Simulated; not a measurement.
# I2O8Sr2Cl2AlAs, r2SCAN: a self-consistent calculation at fixed positions

Program: an electronic-structure code (development build), plane waves with its own PAW datasets. The cell is a stack of two films. It was generated, and needn't be a real material.

## Input

Lengths are in Å, energies in eV and positions fractional. Keys for the starting density, mixing and convergence are left out.

```yaml
crystal:
  lattice:
    - [5.202029, 0.002256, 0.038748]
    - [0.104214, 5.104059, 0.053156]
    - [0.084665, 0.113084, 11.328305]
  atoms:
    - { symbol: I, position: [0.792301, 0.720192, 0.129345] }
    - { symbol: I, position: [0.32542, 0.240089, 0.103302] }
    - { symbol: O, position: [0.033368, 0.480726, 0.455468] }
    - { symbol: O, position: [0.568835, 0.03513, 0.460112] }
    - { symbol: O, position: [0.095797, 0.019101, 0.460525] }
    - { symbol: O, position: [0.568223, 0.515378, 0.447767] }
    - { symbol: Sr, position: [0.811196, 0.784098, 0.586166] }
    - { symbol: Sr, position: [0.296686, 0.813976, 0.331167] }
    - { symbol: Cl, position: [0.826256, 0.263716, 0.347025] }
    - { symbol: Cl, position: [0.274565, 0.205438, 0.556417] }
    - { symbol: Al, position: [0.537795, 0.628795, 0.781994] }
    - { symbol: As, position: [0.550839, 0.117889, 0.891624] }
    - { symbol: O, position: [0.911018, 0.713953, 0.796332] }
    - { symbol: O, position: [0.977946, 0.227445, 0.913797] }
    - { symbol: O, position: [0.408479, 0.286086, 0.787949] }
    - { symbol: O, position: [0.422037, 0.721829, 0.91243] }
kpoints:
  mp_grid: { grid: [4, 4, 2], shift: [0.5, 0.0, 0.0] }
magnetization:
  spin_polarized: false
scf:
  occupations: { method: fermi_dirac }
  lower_state_search: "off"
hamiltonian:
  pseudopotentials: { kind: paw }
  xc: r2scan
total_charge: 1
basis:
  ecutwfc: 500
```

## Result

- Free energy: -34274.4277 eV per cell, -2142.1517 eV per atom (its zero depends on the PAW datasets)
- Energy extrapolated to zero smearing: -34274.2035 eV per cell
- Valence electrons: 133
- k-points at the start of the run: 16
- Spin: not polarised

Electrons near each atom are the smooth valence density's integral over a sphere (radii in Å: I 1.40, O 0.95, Sr 1.40, Cl 1.28, Al 1.40, As 1.40). The spheres may overlap, only waves up to 11 Å⁻¹ are summed, and the values aren't ionic charges.

| Atom | Electrons |
|---|---|
| I 1 | 14.93 |
| I 2 | 14.90 |
| O 3 | 5.45 |
| O 4 | 5.50 |
| O 5 | 5.71 |
| O 6 | 5.41 |
| Sr 7 | 8.24 |
| Sr 8 | 8.26 |
| Cl 9 | 5.98 |
| Cl 10 | 6.25 |
| Al 11 | 3.24 |
| As 12 | 14.63 |
| O 13 | 5.42 |
| O 14 | 5.23 |
| O 15 | 5.85 |
| O 16 | 5.62 |

Long-wave Fourier components of the smooth valence density, as its integral over the cell times exp(-iG·r), in electrons:

| h k l | d, Å | Re | Im |
|---|---|---|---|
| 0 0 1 | 11.326 | 3.97 | -5.39 |
| 0 0 2 | 5.663 | 20.6 | 14.1 |
| 1 0 0 | 5.200 | -13.0 | 3.29 |
| 0 1 0 | 5.103 | 9.04 | -5.85 |
| 1 0 1 | 4.752 | -15.6 | -5.11 |
| 1 0 -1 | 4.700 | -9.76 | 6.33 |
| 0 1 1 | 4.688 | 6.15 | -3.39 |
| 0 1 -1 | 4.618 | -3.62 | -10.3 |
| 1 0 2 | 3.858 | 0.19 | -11.9 |
| 0 1 2 | 3.830 | 14.7 | -2.46 |
| 1 0 -2 | 3.803 | -3.94 | 6.94 |
| 0 0 3 | 3.775 | -32.2 | -12.5 |
| 0 1 -2 | 3.753 | -3.95 | -15.6 |
| 1 1 0 | 3.681 | -30.0 | 8.49 |

This state isn't known to be the ground state.
